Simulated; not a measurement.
# SrAg, PBE with spin-orbit coupling: a self-consistent calculation at fixed positions

Program: an electronic-structure code (development build), plane waves with its own PAW datasets. The cell is a known structure type with other elements put in, at an estimated volume, with no exact symmetry. It was generated, and needn't be a real material.

## Input

Lengths are in Å, energies in eV and positions fractional. Keys for the starting density, mixing and convergence are left out.

```yaml
crystal:
  lattice:
    - [3.73887879, -0.02267696, -0.02255973]
    - [-0.02267696, 3.86852211, 0.0663386]
    - [-0.02255973, 0.0663386, 3.76239338]
  atoms:
    - { symbol: Sr, position: [0.993389, 0.996329, 0.017503] }
    - { symbol: Ag, position: [0.519405, 0.505336, 0.520563] }
kpoints:
  mp_grid: { grid: [5, 5, 5], shift: [0.5, 0.5, 0.0] }
magnetization:
  noncollinear: true
  spin_orbit: true
scf:
  occupations: { method: fermi_dirac, width: 0.0111 }
hamiltonian:
  pseudopotentials: { kind: paw_fr }
  xc: pbe
basis:
  ecutwfc: 420
```

## Result

- Free energy: -11138.1833 eV per cell, -5569.0917 eV per atom (its zero depends on the PAW datasets)
- Energy extrapolated to zero smearing: -11138.1830 eV per cell
- Valence electrons: 29
- k-points at the start of the run: 63
- Spin: spinor wavefunctions, with every site's spin moment under 0.01 μB

Electrons near each atom are the smooth valence density's integral over a sphere (radii in Å: Sr 1.40, Ag 1.40). The spheres may overlap, only waves up to 11 Å⁻¹ are summed, and the values aren't ionic charges.

| Atom | Electrons |
|---|---|
| Sr 1 | 8.08 |
| Ag 2 | 18.05 |

Long-wave Fourier components of the smooth valence density, as its integral over the cell times exp(-iG·r), in electrons:

| h k l | d, Å | Re | Im |
|---|---|---|---|
| 0 1 0 | 3.867 | -8.81 | 0.63 |
| 0 0 1 | 3.760 | -8.63 | 1.23 |
| 1 0 0 | 3.739 | -8.62 | 2.01 |
| 0 1 1 | 2.744 | 15.7 | -2.26 |
| 1 -1 0 | 2.703 | 15.6 | -0.95 |
| 1 1 0 | 2.672 | 15.3 | -1.53 |
| 1 0 -1 | 2.667 | 15.4 | 0.68 |
| 0 1 -1 | 2.650 | 15.2 | 1.61 |
| 1 0 1 | 2.636 | 14.9 | -3.09 |
| 1 -1 -1 | 2.230 | -6.52 | 0.00 |
| 1 1 1 | 2.194 | -6.05 | 2.49 |
| 1 1 -1 | 2.162 | -6.39 | 0.73 |
| 1 -1 1 | 2.162 | -6.15 | 1.72 |
| 0 2 0 | 1.933 | 10.0 | -0.44 |

This state isn't known to be the ground state.
